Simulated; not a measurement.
# Sb2Mn2Eu, HSE06: a self-consistent calculation at fixed positions

Program: an electronic-structure code (development build), plane waves with its own PAW datasets. The cell is strained, with displaced atoms. It was generated, and needn't be a real material.

## Input

Lengths are in Å, energies in eV and positions fractional. Keys for the starting density, mixing and convergence are left out.

```yaml
crystal:
  lattice:
    - [4.552613, 0.002116, -0.005839]
    - [-2.274474, 3.948166, 0.00295]
    - [-0.009787, 5.9e-05, 7.618115]
  atoms:
    - { symbol: Sb, position: [0.331229, 0.660034, 0.263054], spin: 0.0 }
    - { symbol: Sb, position: [0.667488, 0.32578, 0.748229], spin: 0.0 }
    - { symbol: Mn, position: [0.314086, 0.651934, 0.625439], spin: 4.5 }
    - { symbol: Mn, position: [0.666667, 0.324323, 0.382019], spin: -4.5 }
    - { symbol: Eu, position: [0.98599, 0.992339, 0.005955], spin: 7.0 }
kpoints:
  mp_grid: { grid: [5, 5, 3], shift: [0, 0, 0] }
magnetization:
  spin_polarized: true
scf:
  occupations: { method: cold, width: 0.0745 }
hamiltonian:
  pseudopotentials: { kind: paw }
  xc: hse06
basis:
  ecutwfc: 420
```

## Result

- Free energy: -29545.9440 eV per cell, -5909.1888 eV per atom (its zero depends on the PAW datasets)
- Energy extrapolated to zero smearing: -29545.9440 eV per cell
- Valence electrons: 77
- k-points at the start of the run: 38
- Spin: collinear
- Total spin moment of the cell: about 7.0 μB

Electrons near each atom are the smooth valence density's integral over a sphere (radii in Å: Sb 1.40, Mn 1.40, Eu 1.40). The spheres may overlap, only waves up to 11 Å⁻¹ are summed, and the values aren't ionic charges. The spin moments are the program's own, from other spheres that don't overlap.

| Atom | Electrons | Spin moment, μB |
|---|---|---|
| Sb 1 | 13.34 | -0.01 |
| Sb 2 | 13.33 | -0.03 |
| Mn 3 | 13.91 | 4.42 |
| Mn 4 | 13.91 | -4.46 |
| Eu 5 | 14.84 | 6.94 |

Long-wave Fourier components of the smooth valence density, as its integral over the cell times exp(-iG·r), in electrons:

| h k l | d, Å | Re | Im |
|---|---|---|---|
| 0 0 1 | 7.618 | -6.20 | -0.05 |
| 0 1 0 | 3.949 | -11.1 | -0.82 |
| 1 0 0 | 3.946 | -9.37 | 0.38 |
| 1 -1 0 | 3.943 | -11.9 | 1.11 |
| 0 0 2 | 3.809 | -8.56 | 0.58 |
| 1 0 -1 | 3.507 | 22.3 | 1.54 |
| 0 1 1 | 3.506 | 24.0 | 0.02 |
| 0 1 -1 | 3.506 | 15.5 | 1.69 |
| 1 -1 -1 | 3.505 | 15.9 | 1.14 |
| 1 0 1 | 3.501 | 15.0 | 1.88 |
| 1 -1 1 | 3.498 | 24.3 | -1.16 |
| 1 0 -2 | 2.744 | 32.6 | 3.80 |
| 1 -1 -2 | 2.743 | 1.82 | 0.78 |
| 0 1 2 | 2.742 | 32.1 | 0.03 |

This state isn't known to be the ground state.
